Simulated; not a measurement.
# Sc2Au4, a composed functional: a self-consistent calculation at fixed positions

Program: an electronic-structure code (development build), plane waves with its own PAW datasets. The cell is a known structure type with other elements put in, at an estimated volume. It was generated, and needn't be a real material.

## Input

Lengths are in Å, energies in eV and positions fractional. Keys for the starting density, mixing and convergence are left out.

```yaml
crystal:
  lattice:
    - [0.0, 3.914571, 3.914571]
    - [3.914571, 0.0, 3.914571]
    - [3.914571, 3.914571, 0.0]
  atoms:
    - { symbol: Sc, position: [0.0, 0.0, 0.0] }
    - { symbol: Sc, position: [0.25, 0.25, 0.25] }
    - { symbol: Au, position: [0.625, 0.625, 0.625] }
    - { symbol: Au, position: [0.125, 0.625, 0.625] }
    - { symbol: Au, position: [0.625, 0.625, 0.125] }
    - { symbol: Au, position: [0.625, 0.125, 0.625] }
kpoints:
  mp_grid: { grid: [4, 4, 4], shift: [0.0, 0.0, 0.0] }
magnetization:
  spin_polarized: false
scf:
  occupations: { method: gaussian, width: 0.0813 }
  lower_state_search: "off"
hamiltonian:
  pseudopotentials: { kind: paw }
  xc:
    exchange: { pbe: { weight: 1.0, kappa: 1.192, mu: 0.1461 } }
    correlation: lda
basis:
  ecutwfc: 420
```

## Result

- Free energy: -56784.9851 eV per cell, -9464.1642 eV per atom (its zero depends on the PAW datasets)
- Energy extrapolated to zero smearing: -56784.9711 eV per cell
- Valence electrons: 98
- k-points at the start of the run: 8
- Spin: not polarised

Electrons near each atom are the smooth valence density's integral over a sphere (radii in Å: Sc 1.40, Au 1.40). The spheres may overlap, only waves up to 11 Å⁻¹ are summed, and the values aren't ionic charges.

| Atom | Electrons |
|---|---|
| Sc 1 | 9.32 |
| Sc 2 | 9.32 |
| Au 3 | 17.96 |
| Au 4 | 17.96 |
| Au 5 | 17.96 |
| Au 6 | 17.96 |

Long-wave Fourier components of the smooth valence density, as its integral over the cell times exp(-iG·r), in electrons:

| h k l | d, Å | Re | Im |
|---|---|---|---|
| 0 0 1 | 4.520 | -13.3 | 13.3 |
| 0 1 0 | 4.520 | -13.3 | 13.3 |
| 1 0 0 | 4.520 | -13.3 | 13.3 |
| 1 1 1 | 4.520 | -13.3 | -13.3 |
| 0 1 -1 | 2.768 | 11.6 | 0.00 |
| 1 0 -1 | 2.768 | 11.6 | 0.00 |
| 1 1 2 | 2.768 | 11.6 | 0.00 |
| 1 2 1 | 2.768 | 11.6 | 0.00 |
| 1 -1 0 | 2.768 | 11.6 | 0.00 |
| 2 1 1 | 2.768 | 11.6 | 0.00 |
| 0 1 2 | 2.361 | 17.8 | 17.8 |
| 0 2 1 | 2.361 | 17.8 | 17.8 |
| 1 0 2 | 2.361 | 17.8 | 17.8 |
| 1 1 -1 | 2.361 | 17.8 | -17.8 |

This state isn't known to be the ground state.
